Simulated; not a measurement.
# Cs2Gd2Zn2Se6, r2SCAN: a self-consistent calculation at fixed positions

Program: an electronic-structure code (development build), plane waves with its own PAW datasets. The cell is strained, with displaced atoms. It was generated, and needn't be a real material.

## Input

Lengths are in Å, energies in eV and positions fractional. Keys for the starting density, mixing and convergence are left out.

```yaml
crystal:
  lattice:
    - [4.069901, -0.000196, -0.15075]
    - [2.03532, -8.071861, -0.037397]
    - [0.398136, 0.053041, -10.600749]
  atoms:
    - { symbol: Cs, position: [0.752794, 0.515517, 0.74954] }
    - { symbol: Cs, position: [0.272712, 0.476175, 0.249995] }
    - { symbol: Gd, position: [0.99007, 0.002605, 0.00192] }
    - { symbol: Gd, position: [0.005238, 0.999084, 0.495414] }
    - { symbol: Zn, position: [0.461675, 0.078335, 0.745415] }
    - { symbol: Zn, position: [0.534924, 0.919328, 0.254908] }
    - { symbol: Se, position: [0.379856, 0.236845, 0.936669] }
    - { symbol: Se, position: [0.632214, 0.758784, 0.43597] }
    - { symbol: Se, position: [0.631681, 0.762796, 0.064421] }
    - { symbol: Se, position: [0.381042, 0.239715, 0.561014] }
    - { symbol: Se, position: [0.054489, 0.893128, 0.746836] }
    - { symbol: Se, position: [0.944152, 0.10967, 0.254978] }
kpoints:
  mp_grid: { grid: [5, 3, 2], shift: [0.0, 0.0, 0.0] }
magnetization:
  spin_polarized: false
scf:
  occupations: { method: fermi_dirac }
  lower_state_search: standard
hamiltonian:
  pseudopotentials: { kind: paw }
  xc: r2scan
basis:
  ecutwfc: 500
```

## Result

- Free energy: -69586.7997 eV per cell, -5798.9000 eV per atom (its zero depends on the PAW datasets)
- Energy extrapolated to zero smearing: -69586.6496 eV per cell
- Valence electrons: 174
- k-points at the start of the run: 16
- Spin: not polarised

Electrons near each atom are the smooth valence density's integral over a sphere (radii in Å: Cs 1.40, Gd 1.40, Zn 1.40, Se 1.40). The spheres may overlap, only waves up to 11 Å⁻¹ are summed, and the values aren't ionic charges.

| Atom | Electrons |
|---|---|
| Cs 1 | 6.69 |
| Cs 2 | 6.70 |
| Gd 3 | 15.80 |
| Gd 4 | 15.82 |
| Zn 5 | 11.45 |
| Zn 6 | 11.48 |
| Se 7 | 15.14 |
| Se 8 | 15.16 |
| Se 9 | 15.13 |
| Se 10 | 15.14 |
| Se 11 | 15.19 |
| Se 12 | 15.22 |

Long-wave Fourier components of the smooth valence density, as its integral over the cell times exp(-iG·r), in electrons:

| h k l | d, Å | Re | Im |
|---|---|---|---|
| 0 0 1 | 10.578 | -1.60 | -1.05 |
| 0 1 0 | 8.072 | 65.3 | -0.61 |
| 0 1 -1 | 6.447 | -13.6 | 0.21 |
| 0 1 1 | 6.387 | 12.4 | -0.57 |
| 0 0 2 | 5.289 | 7.70 | 1.06 |
| 0 1 -2 | 4.444 | 1.39 | -1.01 |
| 0 1 2 | 4.404 | 2.46 | 0.37 |
| 0 2 0 | 4.036 | -0.34 | -0.03 |
| 1 1 0 | 3.939 | -8.08 | 1.23 |
| 1 0 0 | 3.938 | -5.62 | 1.71 |
| 1 0 1 | 3.784 | 17.8 | 1.02 |
| 0 2 -1 | 3.783 | 3.56 | -0.82 |
| 1 1 1 | 3.779 | -17.4 | 0.58 |
| 0 2 1 | 3.759 | -4.01 | 0.31 |

This state isn't known to be the ground state.
